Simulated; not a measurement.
# CrF3Na, PBE +U: a self-consistent calculation at fixed positions

Program: an electronic-structure code (development build), plane waves with its own PAW datasets. The cell is a known structure type with other elements put in, at an estimated volume. It was generated, and needn't be a real material.

## Input

Lengths are in Å, energies in eV and positions fractional. Keys for the starting density, mixing and convergence are left out.

```yaml
crystal:
  lattice:
    - [4.16601967, 0.0, 0.0]
    - [0.0, 4.16601967, 0.0]
    - [0.0, 0.0, 4.16601967]
  atoms:
    - { symbol: Cr, position: [0.0, 0.0, 0.0], spin: 4.0 }
    - { symbol: F, position: [0.5, 0.0, 0.0] }
    - { symbol: F, position: [0.0, 0.5, 0.0] }
    - { symbol: F, position: [0.0, 0.0, 0.5] }
    - { symbol: Na, position: [0.5, 0.5, 0.5] }
kpoints:
  mp_grid: { grid: [4, 4, 4], shift: [0.5, 0.5, 0.5] }
magnetization:
  spin_polarized: true
scf:
  occupations: { method: fermi_dirac, width: 0.0254 }
hamiltonian:
  pseudopotentials: { kind: paw }
  xc: pbe
  hubbard:
    projectors: all-electron-ortho-atomic
    sites: [{ species: Cr, l: d, u_eff: 6.45 }]
basis:
  ecutwfc: 420
```

## Result

- Free energy: -7290.7076 eV per cell, -1458.1415 eV per atom (its zero depends on the PAW datasets)
- Energy extrapolated to zero smearing: -7290.7076 eV per cell
- Valence electrons: 44
- k-points at the start of the run: 32 (the crystal's symmetry wasn't imposed)
- Spin: collinear
- Total spin moment of the cell: about 4.0 μB

Electrons near each atom are the smooth valence density's integral over a sphere (radii in Å: Cr 1.40, F 0.96, Na 1.40). The spheres may overlap, only waves up to 11 Å⁻¹ are summed, and the values aren't ionic charges. The spin moments are the program's own, from other spheres that don't overlap.

| Atom | Electrons | Spin moment, μB |
|---|---|---|
| Cr 1 | 13.23 | 3.23 |
| F 2 | 6.73 | 0.00 |
| F 3 | 6.74 | 0.04 |
| F 4 | 6.74 | 0.04 |
| Na 5 | 8.06 | 0.00 |

Eigenvalues of the Hubbard occupation matrices (spin up; spin down):

- Cr 1 3d: 0.12 0.98 0.99 0.99 0.99; 0.03 0.03 0.03 0.08 0.09

Long-wave Fourier components of the smooth valence density, as its integral over the cell times exp(-iG·r), in electrons:

| h k l | d, Å | Re | Im |
|---|---|---|---|
| 0 0 1 | 4.166 | 9.83 | 0.00 |
| 0 1 0 | 4.166 | 9.83 | 0.00 |
| 1 0 0 | 4.166 | 9.94 | 0.00 |
| 0 1 1 | 2.946 | 10.2 | 0.00 |
| 0 1 -1 | 2.946 | 10.2 | 0.00 |
| 1 0 1 | 2.946 | 10.3 | 0.00 |
| 1 0 -1 | 2.946 | 10.3 | 0.00 |
| 1 1 0 | 2.946 | 10.3 | 0.00 |
| 1 -1 0 | 2.946 | 10.3 | 0.00 |
| 1 1 1 | 2.405 | -12.3 | 0.00 |
| 1 1 -1 | 2.405 | -12.3 | 0.00 |
| 1 -1 1 | 2.405 | -12.3 | 0.00 |
| 1 -1 -1 | 2.405 | -12.3 | 0.00 |
| 0 0 2 | 2.083 | 25.0 | 0.00 |

This state isn't known to be the ground state.
